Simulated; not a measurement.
# Na3BBr, a composed functional: a self-consistent calculation at fixed positions

Program: an electronic-structure code (development build), plane waves with its own PAW datasets. The cell is a known structure type with other elements put in, then strained and with its atoms displaced. It was generated, and needn't be a real material.

## Input

Lengths are in Å, energies in eV and positions fractional. Keys for the starting density, mixing and convergence are left out.

```yaml
crystal:
  lattice:
    - [4.553673, 0.168245, 0.074904]
    - [0.168245, 4.682082, -0.127937]
    - [0.074904, -0.127937, 4.54882]
  atoms:
    - { symbol: Na, position: [0.503719, 0.995683, 0.505699] }
    - { symbol: Na, position: [0.002039, 0.50018, 0.505556] }
    - { symbol: Na, position: [0.503364, 0.497907, 0.00411] }
    - { symbol: B, position: [0.506203, 0.496327, 0.503596] }
    - { symbol: Br, position: [0.000178, 0.004439, 0.000328] }
kpoints:
  mp_grid: { grid: [3, 2, 3], shift: [0, 0, 0] }
magnetization:
  spin_polarized: false
scf:
  occupations: { method: methfessel_paxton, width: 0.0135 }
hamiltonian:
  pseudopotentials: { kind: paw }
  xc: { exchange: pbesol, correlation: pbesol, exx: { coeff: 0.208 } }
basis:
  ecutwfc: 420
```

## Result

The hybrid ran on the mesh above. Its free energy and density were then corrected to a 4×4×4 mesh, by adding the change that a PBEsol run showed between the two meshes.

- Free energy: -7335.6118 eV per cell, -1467.1224 eV per atom (its zero depends on the PAW datasets)
- Valence electrons: 37
- k-points at the start of the run: 10
- Spin: not polarised

Electrons near each atom are the smooth valence density's integral over a sphere (radii in Å: Na 1.40, B 1.15, Br 1.40). The spheres may overlap, only waves up to 11 Å⁻¹ are summed, and the values aren't ionic charges.

| Atom | Electrons |
|---|---|
| Na 1 | 8.49 |
| Na 2 | 8.55 |
| Na 3 | 8.55 |
| B 4 | 2.43 |
| Br 5 | 6.08 |

Long-wave Fourier components of the smooth valence density, as its integral over the cell times exp(-iG·r), in electrons:

| h k l | d, Å | Re | Im |
|---|---|---|---|
| 0 1 0 | 4.667 | -5.07 | -0.08 |
| 1 0 0 | 4.543 | -5.06 | 0.33 |
| 0 0 1 | 4.542 | -5.06 | 0.39 |
| 1 1 0 | 3.383 | -1.83 | -0.11 |
| 0 1 -1 | 3.352 | -1.84 | -0.49 |
| 1 0 1 | 3.271 | -1.97 | 0.14 |
| 0 1 1 | 3.165 | -2.04 | -0.20 |
| 1 0 -1 | 3.155 | -2.08 | -0.12 |
| 1 -1 0 | 3.141 | -2.06 | 0.18 |
| 1 1 -1 | 2.732 | 20.5 | 0.43 |
| 1 1 1 | 2.694 | 20.3 | -0.76 |
| 1 -1 1 | 2.663 | 20.1 | -1.08 |
| 1 -1 -1 | 2.510 | 19.2 | 0.09 |
| 0 2 0 | 2.333 | 19.9 | 0.41 |

This state isn't known to be the ground state.
